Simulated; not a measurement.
# Ca2Ba2Ge2, PBE: a self-consistent calculation at fixed positions

Program: an electronic-structure code (development build), plane waves with its own PAW datasets. The cell is a known structure type with other elements put in, then strained and with its atoms displaced. It was generated, and needn't be a real material.

## Input

Lengths are in Å, energies in eV and positions fractional. Keys for the starting density, mixing and convergence are left out.

```yaml
crystal:
  lattice:
    - [4.863561, -0.06358, 0.024143]
    - [-2.486842, 4.141175, 0.004566]
    - [0.048271, 0.038411, 9.733465]
  atoms:
    - { symbol: Ca, position: [0.346115, 0.655524, 0.267482] }
    - { symbol: Ca, position: [0.672946, 0.313938, 0.758683] }
    - { symbol: Ba, position: [0.006339, 0.99012, 0.997288] }
    - { symbol: Ba, position: [0.080683, 0.022525, 0.490847] }
    - { symbol: Ge, position: [0.287319, 0.647091, 0.74839] }
    - { symbol: Ge, position: [0.670118, 0.36063, 0.262136] }
kpoints:
  mp_grid: { grid: [4, 5, 2], shift: [0.0, 0.0, 0.0] }
magnetization:
  spin_polarized: false
scf:
  occupations: { method: fermi_dirac }
  lower_state_search: "off"
hamiltonian:
  pseudopotentials: { kind: paw }
  xc: pbe
basis:
  ecutwfc: 420
```

## Result

- Free energy: -24124.3786 eV per cell, -4020.7298 eV per atom (its zero depends on the PAW datasets)
- Energy extrapolated to zero smearing: -24124.3429 eV per cell
- Valence electrons: 68
- k-points at the start of the run: 22
- Spin: not polarised

Electrons near each atom are the smooth valence density's integral over a sphere (radii in Å: Ca 1.40, Ba 1.40, Ge 1.40). The spheres may overlap, only waves up to 11 Å⁻¹ are summed, and the values aren't ionic charges.

| Atom | Electrons |
|---|---|
| Ca 1 | 8.62 |
| Ca 2 | 8.65 |
| Ba 3 | 7.38 |
| Ba 4 | 7.38 |
| Ge 5 | 12.98 |
| Ge 6 | 12.99 |

Long-wave Fourier components of the smooth valence density, as the integral over the cell of the density times exp(-iG·r), in electrons:

| h k l | d, Å | Re | Im |
|---|---|---|---|
| 0 0 1 | 9.733 | -1.68 | -0.28 |
| 0 0 2 | 4.866 | -26.8 | 5.03 |
| 1 -1 0 | 4.234 | -7.92 | -3.29 |
| 1 0 0 | 4.136 | -5.17 | -3.50 |
| 0 1 0 | 4.108 | -10.1 | -0.71 |
| 1 -1 1 | 3.889 | -7.00 | -4.05 |
| 1 -1 -1 | 3.876 | 8.40 | 6.07 |
| 1 0 1 | 3.825 | 10.3 | 5.74 |
| 0 1 1 | 3.796 | -4.91 | 1.94 |
| 1 0 -1 | 3.790 | -7.72 | -0.83 |
| 0 1 -1 | 3.774 | 6.69 | -0.71 |
| 0 0 3 | 3.244 | 3.64 | -0.97 |
| 1 -1 2 | 3.201 | 24.2 | -1.77 |
| 1 -1 -2 | 3.187 | 22.0 | -0.24 |

This state isn't known to be the ground state.
